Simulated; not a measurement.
# Dy4Sb4Te4, r2SCAN: a self-consistent calculation at fixed positions

Program: an electronic-structure code (development build), plane waves with its own PAW datasets. The cell is a known structure type with other elements put in, at an estimated volume. It was generated, and needn't be a real material.

## Input

Lengths are in Å, energies in eV and positions fractional. Keys for the starting density, mixing and convergence are left out.

```yaml
crystal:
  lattice:
    - [7.682378, 0.0, 0.0]
    - [0.0, 4.134031, 0.0]
    - [0.0, 0.0, 10.062453]
  atoms:
    - { symbol: Dy, position: [0.23099, 0.25, 0.34094] }
    - { symbol: Dy, position: [0.26901, 0.75, 0.84094] }
    - { symbol: Dy, position: [0.73099, 0.25, 0.15906] }
    - { symbol: Dy, position: [0.76901, 0.75, 0.65906] }
    - { symbol: Sb, position: [0.09734, 0.25, 0.03964] }
    - { symbol: Sb, position: [0.40266, 0.75, 0.53964] }
    - { symbol: Sb, position: [0.59734, 0.25, 0.46036] }
    - { symbol: Sb, position: [0.90266, 0.75, 0.96036] }
    - { symbol: Te, position: [0.08404, 0.25, 0.64834] }
    - { symbol: Te, position: [0.41596, 0.75, 0.14834] }
    - { symbol: Te, position: [0.58404, 0.25, 0.85166] }
    - { symbol: Te, position: [0.91596, 0.75, 0.35166] }
kpoints:
  mp_grid: { grid: [3, 4, 2], shift: [0.5, 0.0, 0.0] }
magnetization:
  spin_polarized: false
scf:
  occupations: { method: fermi_dirac }
  lower_state_search: standard
hamiltonian:
  pseudopotentials: { kind: paw }
  xc: r2scan
basis:
  ecutwfc: 500
```

## Result

- Free energy: -96443.0724 eV per cell, -8036.9227 eV per atom (its zero depends on the PAW datasets)
- Energy extrapolated to zero smearing: -96442.5101 eV per cell
- Valence electrons: 204
- k-points at the start of the run: 12
- Spin: not polarised

Electrons near each atom are the smooth valence density's integral over a sphere (radii in Å: Dy 1.40, Sb 1.40, Te 1.40). The spheres may overlap, only waves up to 11 Å⁻¹ are summed, and the values aren't ionic charges.

| Atom | Electrons |
|---|---|
| Dy 1 | 17.83 |
| Dy 2 | 17.83 |
| Dy 3 | 17.83 |
| Dy 4 | 17.83 |
| Sb 5 | 13.35 |
| Sb 6 | 13.35 |
| Sb 7 | 13.35 |
| Sb 8 | 13.35 |
| Te 9 | 14.23 |
| Te 10 | 14.23 |
| Te 11 | 14.23 |
| Te 12 | 14.23 |

Long-wave Fourier components of the smooth valence density, as the integral over the cell of the density times exp(-iG·r), in electrons:

| h k l | d, Å | Re | Im |
|---|---|---|---|
| 1 0 1 | 6.106 | 7.96 | 0.00 |
| 1 0 -1 | 6.106 | 7.96 | 0.00 |
| 0 0 2 | 5.031 | 0.13 | 0.00 |
| 1 0 2 | 4.209 | 20.0 | 0.00 |
| 1 0 -2 | 4.209 | -20.0 | 0.00 |
| 2 0 0 | 3.841 | -20.0 | 0.00 |
| 0 1 1 | 3.824 | -23.3 | 0.00 |
| 0 1 -1 | 3.824 | 23.3 | 0.00 |
| 2 0 1 | 3.589 | 9.87 | 0.00 |
| 2 0 -1 | 3.589 | -9.87 | 0.00 |
| 1 1 1 | 3.423 | 20.0 | 0.00 |
| 1 1 -1 | 3.423 | 20.0 | 0.00 |
| 1 -1 1 | 3.423 | -20.0 | 0.00 |
| 1 -1 -1 | 3.423 | -20.0 | 0.00 |

This state isn't known to be the ground state. Spin polarisation was switched off, and a magnetic state may lie much lower.
